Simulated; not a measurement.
# V10Ce2, PBE +U: a self-consistent calculation at fixed positions

Program: an electronic-structure code (development build), plane waves with its own PAW datasets. The cell is a known structure type with other elements put in, at an estimated volume. It was generated, and needn't be a real material.

## Input

Lengths are in Å, energies in eV and positions fractional. Keys for the starting density, mixing and convergence are left out.

```yaml
crystal:
  lattice:
    - [10.56248512, 0.0, 0.0]
    - [-2.64062128, 4.5736912, 0.0]
    - [0.0, 0.0, 4.28478195]
  atoms:
    - { symbol: V, position: [0.16665, 0.6667, 0.0], spin: 2.0 }
    - { symbol: V, position: [0.66665, 0.6667, 0.0], spin: 2.0 }
    - { symbol: V, position: [0.3333, 0.3333, 0.0], spin: 2.0 }
    - { symbol: V, position: [0.8333, 0.3333, 0.0], spin: 2.0 }
    - { symbol: V, position: [0.25, 0.0, 0.5], spin: 2.0 }
    - { symbol: V, position: [0.75, 0.0, 0.5], spin: 2.0 }
    - { symbol: V, position: [0.25, 0.5, 0.5], spin: 2.0 }
    - { symbol: V, position: [0.75, 0.5, 0.5], spin: 2.0 }
    - { symbol: V, position: [0.0, 0.5, 0.5], spin: 2.0 }
    - { symbol: V, position: [0.5, 0.5, 0.5], spin: 2.0 }
    - { symbol: Ce, position: [0.0, 0.0, 0.0], spin: 1.0 }
    - { symbol: Ce, position: [0.5, 0.0, 0.0], spin: 1.0 }
kpoints:
  mp_grid: { grid: [2, 4, 4], shift: [0.0, 0.0, 0.0] }
magnetization:
  spin_polarized: true
scf:
  occupations: { method: fermi_dirac }
hamiltonian:
  pseudopotentials: { kind: paw }
  xc: pbe
  hubbard:
    projectors: all-electron-ortho-atomic
    sites:
      - { species: Ce, l: f, u_eff: 7.14 }
      - { species: V, l: d, u_eff: 3.31 }
basis:
  ecutwfc: 420
```

## Result

- Free energy: -42237.9628 eV per cell, -3519.8302 eV per atom (its zero depends on the PAW datasets)
- Energy extrapolated to zero smearing: -42237.7668 eV per cell
- Valence electrons: 154
- k-points at the start of the run: 20 (the crystal's symmetry wasn't imposed)
- Spin: collinear
- Total spin moment of the cell: about 0.0 μB

Electrons near each atom are the smooth valence density's integral over a sphere (radii in Å: V 1.40, Ce 1.40). The spheres may overlap, only waves up to 11 Å⁻¹ are summed, and the values aren't ionic charges. The spin moments are the program's own, from other spheres that don't overlap.

| Atom | Electrons | Spin moment, μB |
|---|---|---|
| V 1 | 12.40 | 2.54 |
| V 2 | 12.40 | -2.54 |
| V 3 | 12.40 | -2.54 |
| V 4 | 12.40 | 2.54 |
| V 5 | 12.40 | 2.51 |
| V 6 | 12.40 | 2.51 |
| V 7 | 12.40 | -2.51 |
| V 8 | 12.40 | -2.51 |
| V 9 | 12.40 | -2.43 |
| V 10 | 12.40 | 2.43 |
| Ce 11 | 9.47 | 1.05 |
| Ce 12 | 9.47 | -1.05 |

Long-wave Fourier components of the smooth valence density, as its integral over the cell times exp(-iG·r), in electrons:

| h k l | d, Å | Re | Im |
|---|---|---|---|
| 0 1 0 | 4.574 | -26.8 | 0.00 |
| 2 0 0 | 4.574 | -26.9 | -0.01 |
| 2 -1 0 | 4.574 | -26.9 | -0.01 |
| 0 0 1 | 4.285 | -5.97 | 0.00 |
| 1 1 0 | 3.457 | -0.04 | 0.00 |
| 3 -1 0 | 3.457 | 0.04 | 0.00 |
| 0 1 1 | 3.127 | 9.83 | 0.00 |
| 0 1 -1 | 3.127 | 9.83 | 0.00 |
| 2 0 1 | 3.127 | 9.92 | -0.01 |
| 2 0 -1 | 3.127 | 9.92 | -0.01 |
| 2 -1 1 | 3.127 | 9.82 | -0.01 |
| 2 -1 -1 | 3.127 | 9.82 | -0.01 |
| 1 1 1 | 2.691 | -0.09 | 0.00 |
| 1 1 -1 | 2.691 | -0.09 | 0.00 |

This state isn't known to be the ground state. An open f shell has many self-consistent states, and a run often ends in a higher one.
